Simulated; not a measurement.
# Ni2F4, PBEsol: a self-consistent calculation at fixed positions

Program: an electronic-structure code (development build), plane waves with its own PAW datasets. The cell is a slab in vacuum. It was generated, and needn't be a real material.

## Input

Lengths are in Å, energies in eV and positions fractional. Keys for the starting density, mixing and convergence are left out.

```yaml
crystal:
  lattice:
    - [9.266526, 0.0, 0.0]
    - [-0.186424, 4.737612, 0.0]
    - [0.0, 0.0, 9.599668]
  atoms:
    - { symbol: Ni, position: [0.591587, 0.021851, 0.115451], spin: 2.0 }
    - { symbol: Ni, position: [0.325379, 0.513794, 0.043017], spin: 2.0 }
    - { symbol: F, position: [0.921859, 0.309297, 0.014659], spin: 0.0 }
    - { symbol: F, position: [0.178271, 0.233918, 0.108394], spin: 0.0 }
    - { symbol: F, position: [0.726048, 0.696951, 0.099699], spin: 0.0 }
    - { symbol: F, position: [0.460151, 0.787327, 0.01057], spin: 0.0 }
kpoints:
  mp_grid: { grid: [2, 4, 1], shift: [0.5, 0.0, 0.0] }
magnetization:
  spin_polarized: true
scf:
  occupations: { method: fermi_dirac }
hamiltonian:
  pseudopotentials: { kind: paw }
  xc: pbesol
basis:
  ecutwfc: 420
```

## Result

- Free energy: -14800.9110 eV per cell, -2466.8185 eV per atom (its zero depends on the PAW datasets)
- Energy extrapolated to zero smearing: -14800.7339 eV per cell
- Valence electrons: 64
- k-points at the start of the run: 4
- Spin: collinear
- Total spin moment of the cell: about 4.0 μB

Electrons near each atom are the smooth valence density's integral over a sphere (radii in Å: Ni 1.38, F 0.96). The spheres may overlap, only waves up to 11 Å⁻¹ are summed, and the values aren't ionic charges. The spin moments are the program's own, from other spheres that don't overlap.

| Atom | Electrons | Spin moment, μB |
|---|---|---|
| Ni 1 | 16.99 | 1.28 |
| Ni 2 | 17.35 | 1.22 |
| F 3 | 6.36 | 0.70 |
| F 4 | 6.53 | 0.22 |
| F 5 | 6.54 | 0.22 |
| F 6 | 6.70 | 0.12 |

Long-wave Fourier components of the smooth valence density, as its integral over the cell times exp(-iG·r), in electrons:

| h k l | d, Å | Re | Im |
|---|---|---|---|
| 0 0 1 | 9.600 | 54.2 | -25.5 |
| 1 0 0 | 9.259 | -20.5 | -3.69 |
| 1 0 1 | 6.664 | -14.5 | 4.57 |
| 1 0 -1 | 6.664 | -19.0 | -15.0 |
| 0 0 2 | 4.800 | 31.3 | -38.1 |
| 0 1 0 | 4.738 | -2.42 | -0.68 |
| 2 0 0 | 4.630 | -3.68 | -0.04 |
| 1 -1 0 | 4.287 | -3.38 | 31.1 |
| 1 0 2 | 4.261 | -5.98 | 5.85 |
| 1 0 -2 | 4.261 | -9.79 | -22.8 |
| 0 1 1 | 4.248 | -6.77 | -4.90 |
| 0 1 -1 | 4.248 | -3.79 | 4.99 |
| 2 0 1 | 4.170 | -12.1 | 7.88 |
| 2 0 -1 | 4.170 | 6.45 | 0.81 |

This state isn't known to be the ground state.
